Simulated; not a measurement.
# Pd2Co2O4, BLYP: a self-consistent calculation at fixed positions

Program: an electronic-structure code (development build), plane waves with its own PAW datasets. The cell is a slab in vacuum. It was generated, and needn't be a real material.

## Input

Lengths are in Å, energies in eV and positions fractional. Keys for the starting density, mixing and convergence are left out.

```yaml
crystal:
  lattice:
    - [6.087296, 0.0, 0.0]
    - [-0.605572, -2.778351, 0.0]
    - [0.0, 0.0, 20.96576302]
  atoms:
    - { symbol: Pd, position: [0.982858, 0.133584, 0.41738675], spin: 1.0 }
    - { symbol: Pd, position: [0.924551, 0.641242, 0.53526506], spin: -1.0 }
    - { symbol: Co, position: [0.472081, 0.849718, 0.47775155], spin: 3.0 }
    - { symbol: Co, position: [0.371531, 0.315029, 0.59457712], spin: -3.0 }
    - { symbol: O, position: [0.305087, 0.244571, 0.43938156] }
    - { symbol: O, position: [0.272912, 0.723694, 0.54501571] }
    - { symbol: O, position: [0.659651, 0.979899, 0.40542288] }
    - { symbol: O, position: [0.608927, 0.441477, 0.5236184] }
kpoints:
  mp_grid: { grid: [3, 6, 1], shift: [0.0, 0.0, 0.0] }
magnetization:
  spin_polarized: true
scf:
  occupations: { method: fermi_dirac }
hamiltonian:
  pseudopotentials: { kind: paw }
  xc: blyp
efield:
  axis: 3
  dipole_correction: true
basis:
  ecutwfc: 420
```

## Result

- Free energy: -26513.9589 eV per cell, -3314.2449 eV per atom (its zero depends on the PAW datasets)
- Energy extrapolated to zero smearing: -26513.8471 eV per cell
- Valence electrons: 94
- k-points at the start of the run: 10
- Spin: collinear
- Total spin moment of the cell: about -0.6 μB

Electrons near each atom are the smooth valence density's integral over a sphere (radii in Å: Pd 1.40, Co 1.39, O 0.95). The spheres may overlap, only waves up to 11 Å⁻¹ are summed, and the values aren't ionic charges. The spin moments are the program's own, from other spheres that don't overlap.

| Atom | Electrons | Spin moment, μB |
|---|---|---|
| Pd 1 | 17.36 | 0.24 |
| Pd 2 | 17.41 | 0.02 |
| Co 3 | 18.04 | 0.35 |
| Co 4 | 16.93 | -1.45 |
| O 5 | 5.63 | 0.21 |
| O 6 | 5.78 | -0.09 |
| O 7 | 5.49 | 0.39 |
| O 8 | 5.76 | -0.05 |

Long-wave Fourier components of the smooth valence density, as its integral over the cell times exp(-iG·r), in electrons:

| h k l | d, Å | Re | Im |
|---|---|---|---|
| 0 0 1 | 20.966 | -85.6 | -0.89 |
| 0 0 2 | 10.483 | 63.3 | 1.41 |
| 0 0 3 | 6.989 | -34.3 | -1.24 |
| 1 0 0 | 5.948 | -6.04 | -7.38 |
| 1 0 1 | 5.722 | 12.5 | -0.79 |
| 1 0 -1 | 5.722 | -1.03 | 13.0 |
| 0 0 4 | 5.241 | 7.32 | 0.22 |
| 1 0 2 | 5.173 | -15.5 | 7.67 |
| 1 0 -2 | 5.173 | 5.25 | -13.0 |
| 1 0 3 | 4.529 | 13.7 | -10.1 |
| 1 0 -3 | 4.529 | -4.30 | 6.67 |
| 0 0 5 | 4.193 | 11.1 | 1.51 |
| 1 0 4 | 3.932 | -8.11 | 6.92 |
| 1 0 -4 | 3.932 | -1.99 | 4.49 |

This state isn't known to be the ground state.
